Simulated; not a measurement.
# Tl4Ni3Ir, r2SCAN: a self-consistent calculation at fixed positions

Program: an electronic-structure code (development build), plane waves with its own PAW datasets. The cell is a crystal's, with a point defect. It was generated, and needn't be a real material.

## Input

Lengths are in Å, energies in eV and positions fractional. Keys for the starting density, mixing and convergence are left out.

```yaml
crystal:
  lattice:
    - [6.612462, 3.941405, 0.076668]
    - [-2.208643, 3.94918, 0.034953]
    - [0.026083, 0.065533, 5.575186]
  atoms:
    - { symbol: Tl, position: [0.152898, 0.512509, 0.239306] }
    - { symbol: Tl, position: [0.669402, 0.997792, 0.244876] }
    - { symbol: Tl, position: [0.344685, 0.002845, 0.753848] }
    - { symbol: Tl, position: [0.838895, 0.504533, 0.751609] }
    - { symbol: Ni, position: [0.006299, 0.991815, 0.006035] }
    - { symbol: Ir, position: [0.493163, 0.492293, 0.016967] }
    - { symbol: Ni, position: [0.996095, 0.995066, 0.505983] }
    - { symbol: Ni, position: [0.51357, 0.525904, 0.498808] }
kpoints:
  mp_grid: { grid: [3, 4, 3], shift: [0.0, 0.0, 0.5] }
magnetization:
  spin_polarized: false
scf:
  occupations: { method: fermi_dirac }
  lower_state_search: "off"
hamiltonian:
  pseudopotentials: { kind: paw }
  xc: r2scan
basis:
  ecutwfc: 500
```

## Result

- Free energy: -75314.4445 eV per cell, -9414.3056 eV per atom (its zero depends on the PAW datasets)
- Energy extrapolated to zero smearing: -75314.3256 eV per cell
- Valence electrons: 123
- k-points at the start of the run: 19
- Spin: not polarised

Electrons near each atom are the smooth valence density's integral over a sphere (radii in Å: Tl 1.40, Ni 1.38, Ir 1.40). The spheres may overlap, only waves up to 11 Å⁻¹ are summed, and the values aren't ionic charges.

| Atom | Electrons |
|---|---|
| Tl 1 | 11.24 |
| Tl 2 | 11.24 |
| Tl 3 | 11.22 |
| Tl 4 | 11.21 |
| Ni 5 | 17.24 |
| Ir 6 | 15.74 |
| Ni 7 | 17.21 |
| Ni 8 | 17.26 |

Long-wave Fourier components of the smooth valence density, as its integral over the cell times exp(-iG·r), in electrons:

| h k l | d, Å | Re | Im |
|---|---|---|---|
| 1 0 0 | 7.694 | 2.26 | 1.40 |
| 0 0 1 | 5.574 | -0.62 | -1.65 |
| 1 0 1 | 4.556 | 2.80 | -2.89 |
| 0 1 0 | 4.523 | 2.66 | 4.21 |
| 1 0 -1 | 4.473 | 2.30 | -3.70 |
| 1 1 0 | 3.946 | 38.7 | -0.87 |
| 1 -1 0 | 3.853 | 38.7 | -0.79 |
| 2 0 0 | 3.847 | 42.5 | -1.61 |
| 0 1 1 | 3.538 | 3.43 | -1.32 |
| 0 1 -1 | 3.486 | 2.22 | -3.85 |
| 1 1 1 | 3.257 | 21.8 | 2.09 |
| 2 0 1 | 3.196 | -30.3 | 0.27 |
| 1 1 -1 | 3.186 | -28.4 | 6.41 |
| 1 -1 -1 | 3.174 | -28.5 | -1.12 |

This state isn't known to be the ground state.
